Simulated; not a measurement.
# Au2Rb2I6, r2SCAN: a self-consistent calculation at fixed positions

Program: an electronic-structure code (development build), plane waves with its own PAW datasets. The cell is strained, with displaced atoms. It was generated, and needn't be a real material.

## Input

Lengths are in Å, energies in eV and positions fractional. Keys for the starting density, mixing and convergence are left out.

```yaml
crystal:
  lattice:
    - [3.558426, 3.714166, 5.715627]
    - [3.494456, -3.898876, 5.876295]
    - [9.04169, 0.070366, 0.047867]
  atoms:
    - { symbol: Au, position: [0.003658, 0.000707, 0.990917] }
    - { symbol: Au, position: [0.483738, 0.512179, 0.510103] }
    - { symbol: Rb, position: [0.734748, 0.729598, 0.764787] }
    - { symbol: Rb, position: [0.253172, 0.267693, 0.258732] }
    - { symbol: I, position: [0.272821, 0.797298, 0.196131] }
    - { symbol: I, position: [0.229482, 0.717702, 0.793251] }
    - { symbol: I, position: [0.707658, 0.186975, 0.827224] }
    - { symbol: I, position: [0.792003, 0.278866, 0.188485] }
    - { symbol: I, position: [0.717585, 0.720979, 0.356412] }
    - { symbol: I, position: [0.303696, 0.267161, 0.648311] }
kpoints:
  mp_grid: { grid: [3, 3, 3], shift: [0.5, 0.0, 0.5] }
magnetization:
  spin_polarized: false
scf:
  occupations: { method: fermi_dirac }
  lower_state_search: "off"
hamiltonian:
  pseudopotentials: { kind: paw }
  xc: r2scan
basis:
  ecutwfc: 500
```

## Result

- Free energy: -78058.6098 eV per cell, -7805.8610 eV per atom (its zero depends on the PAW datasets)
- Energy extrapolated to zero smearing: -78058.6040 eV per cell
- Valence electrons: 158
- k-points at the start of the run: 14
- Spin: not polarised

Electrons near each atom are the smooth valence density's integral over a sphere (radii in Å: Au 1.40, Rb 1.40, I 1.40). The spheres may overlap, only waves up to 11 Å⁻¹ are summed, and the values aren't ionic charges.

| Atom | Electrons |
|---|---|
| Au 1 | 17.76 |
| Au 2 | 17.92 |
| Rb 3 | 7.44 |
| Rb 4 | 7.44 |
| I 5 | 15.06 |
| I 6 | 15.07 |
| I 7 | 15.08 |
| I 8 | 15.07 |
| I 9 | 15.15 |
| I 10 | 15.18 |

Long-wave Fourier components of the smooth valence density, as the integral over the cell of the density times exp(-iG·r), in electrons:

| h k l | d, Å | Re | Im |
|---|---|---|---|
| 0 0 1 | 7.696 | 3.83 | 2.00 |
| 1 1 1 | 6.557 | 3.43 | 0.59 |
| 0 1 0 | 6.479 | -1.60 | 1.48 |
| 1 0 0 | 6.234 | -8.95 | -2.32 |
| 1 0 1 | 5.814 | 46.3 | -0.45 |
| 1 1 0 | 5.773 | 44.0 | 1.32 |
| 0 1 1 | 5.762 | 44.5 | -2.61 |
| 1 1 2 | 4.459 | 7.51 | -2.96 |
| 0 1 -1 | 4.415 | 27.2 | -4.47 |
| 1 0 -1 | 4.239 | 23.8 | 8.88 |
| 1 2 1 | 3.935 | 11.8 | 0.33 |
| 1 0 2 | 3.857 | -24.0 | 5.36 |
| 0 0 2 | 3.848 | -24.5 | 1.78 |
| 2 1 1 | 3.838 | 14.7 | -0.01 |

This state isn't known to be the ground state.
